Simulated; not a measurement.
# TiGa15N16, r2SCAN: a self-consistent calculation at fixed positions

Program: an electronic-structure code (development build), plane waves with its own PAW datasets. The cell is a crystal's, with a point defect. It was generated, and needn't be a real material.

## Input

Lengths are in Å, energies in eV and positions fractional. Keys for the starting density, mixing and convergence are left out.

```yaml
crystal:
  lattice:
    - [6.35232955, 0.0, 0.0]
    - [-3.17616478, 5.50127877, 0.0]
    - [0.0, 0.0, 10.25901223]
  atoms:
    - { symbol: Ti, position: [0.166666667, 0.833333333, 0.0], spin: 2.0 }
    - { symbol: Ga, position: [0.166666667, 0.833333333, 0.5] }
    - { symbol: Ga, position: [0.166666667, 0.333333333, 0.0] }
    - { symbol: Ga, position: [0.166666667, 0.333333333, 0.5] }
    - { symbol: Ga, position: [0.666666667, 0.833333333, 0.0] }
    - { symbol: Ga, position: [0.666666667, 0.833333333, 0.5] }
    - { symbol: Ga, position: [0.666666667, 0.333333333, 0.0] }
    - { symbol: Ga, position: [0.666666667, 0.333333333, 0.5] }
    - { symbol: Ga, position: [0.333333333, 0.666666667, 0.25] }
    - { symbol: Ga, position: [0.333333333, 0.666666667, 0.75] }
    - { symbol: Ga, position: [0.333333333, 0.166666667, 0.25] }
    - { symbol: Ga, position: [0.333333333, 0.166666667, 0.75] }
    - { symbol: Ga, position: [0.833333333, 0.666666667, 0.25] }
    - { symbol: Ga, position: [0.833333333, 0.666666667, 0.75] }
    - { symbol: Ga, position: [0.833333333, 0.166666667, 0.25] }
    - { symbol: Ga, position: [0.833333333, 0.166666667, 0.75] }
    - { symbol: "N", position: [0.166666667, 0.833333333, 0.1895] }
    - { symbol: "N", position: [0.166666667, 0.833333333, 0.6895] }
    - { symbol: "N", position: [0.166666667, 0.333333333, 0.1895] }
    - { symbol: "N", position: [0.166666667, 0.333333333, 0.6895] }
    - { symbol: "N", position: [0.666666667, 0.833333333, 0.1895] }
    - { symbol: "N", position: [0.666666667, 0.833333333, 0.6895] }
    - { symbol: "N", position: [0.666666667, 0.333333333, 0.1895] }
    - { symbol: "N", position: [0.666666667, 0.333333333, 0.6895] }
    - { symbol: "N", position: [0.333333333, 0.666666667, 0.4395] }
    - { symbol: "N", position: [0.333333333, 0.666666667, 0.9395] }
    - { symbol: "N", position: [0.333333333, 0.166666667, 0.4395] }
    - { symbol: "N", position: [0.333333333, 0.166666667, 0.9395] }
    - { symbol: "N", position: [0.833333333, 0.666666667, 0.4395] }
    - { symbol: "N", position: [0.833333333, 0.666666667, 0.9395] }
    - { symbol: "N", position: [0.833333333, 0.166666667, 0.4395] }
    - { symbol: "N", position: [0.833333333, 0.166666667, 0.9395] }
kpoints:
  mp_grid: { grid: [3, 3, 2], shift: [0.0, 0.0, 0.5] }
magnetization:
  spin_polarized: true
scf:
  occupations: { method: fermi_dirac, width: 0.0774 }
hamiltonian:
  pseudopotentials: { kind: paw }
  xc: r2scan
basis:
  ecutwfc: 500
total_charge: -1
```

## Result

- Free energy: -65523.0223 eV per cell, -2047.5944 eV per atom (its zero depends on the PAW datasets)
- Energy extrapolated to zero smearing: -65522.9624 eV per cell
- Valence electrons: 288
- k-points at the start of the run: 4
- Spin: collinear

Electrons near each atom are the smooth valence density's integral over a sphere (radii in Å: Ti 1.40, Ga 1.40, N 1.02). The spheres may overlap, only waves up to 11 Å⁻¹ are summed, and the values aren't ionic charges. The spin moments are the program's own, from other spheres that don't overlap.

| Atom | Electrons | Spin moment, μB |
|---|---|---|
| Ti 1 | 12.13 | 0.75 |
| Ga 2 | 13.09 | 0.00 |
| Ga 3 | 13.08 | 0.01 |
| Ga 4 | 13.09 | 0.00 |
| Ga 5 | 13.08 | 0.01 |
| Ga 6 | 13.09 | 0.00 |
| Ga 7 | 13.08 | 0.01 |
| Ga 8 | 13.09 | 0.00 |
| Ga 9 | 13.07 | 0.00 |
| Ga 10 | 13.07 | 0.00 |
| Ga 11 | 13.07 | 0.00 |
| Ga 12 | 13.07 | 0.00 |
| Ga 13 | 13.07 | 0.00 |
| Ga 14 | 13.07 | 0.00 |
| Ga 15 | 13.09 | 0.00 |
| Ga 16 | 13.09 | 0.00 |
| N 17 | 5.11 | -0.01 |
| N 18 | 5.08 | 0.00 |
| N 19 | 5.08 | 0.00 |
| N 20 | 5.07 | 0.01 |
| N 21 | 5.08 | 0.00 |
| N 22 | 5.07 | 0.01 |
| N 23 | 5.08 | 0.00 |
| N 24 | 5.07 | 0.01 |
| N 25 | 5.08 | 0.01 |
| N 26 | 5.11 | -0.01 |
| N 27 | 5.08 | 0.01 |
| N 28 | 5.11 | -0.01 |
| N 29 | 5.08 | 0.01 |
| N 30 | 5.11 | -0.01 |
| N 31 | 5.07 | 0.00 |
| N 32 | 5.07 | 0.00 |

Long-wave Fourier components of the smooth valence density, as its integral over the cell times exp(-iG·r), in electrons:

| h k l | d, Å | Re | Im |
|---|---|---|---|
| 0 0 1 | 10.259 | -1.04 | 0.00 |
| 0 1 0 | 5.501 | -0.65 | -1.05 |
| 1 0 0 | 5.501 | -0.65 | 1.05 |
| 1 -1 0 | 5.501 | 0.65 | 1.05 |
| 0 0 2 | 5.130 | -1.25 | 0.05 |
| 0 1 1 | 4.848 | -0.67 | -1.14 |
| 0 1 -1 | 4.848 | -0.70 | -1.09 |
| 1 0 1 | 4.848 | -0.70 | 1.09 |
| 1 0 -1 | 4.848 | -0.67 | 1.14 |
| 1 -1 1 | 4.848 | 0.67 | 1.14 |
| 1 -1 -1 | 4.848 | 0.70 | 1.09 |
| 0 1 2 | 3.752 | -0.77 | -1.28 |
| 0 1 -2 | 3.752 | -0.75 | -1.25 |
| 1 0 2 | 3.752 | -0.75 | 1.25 |

This state isn't known to be the ground state.
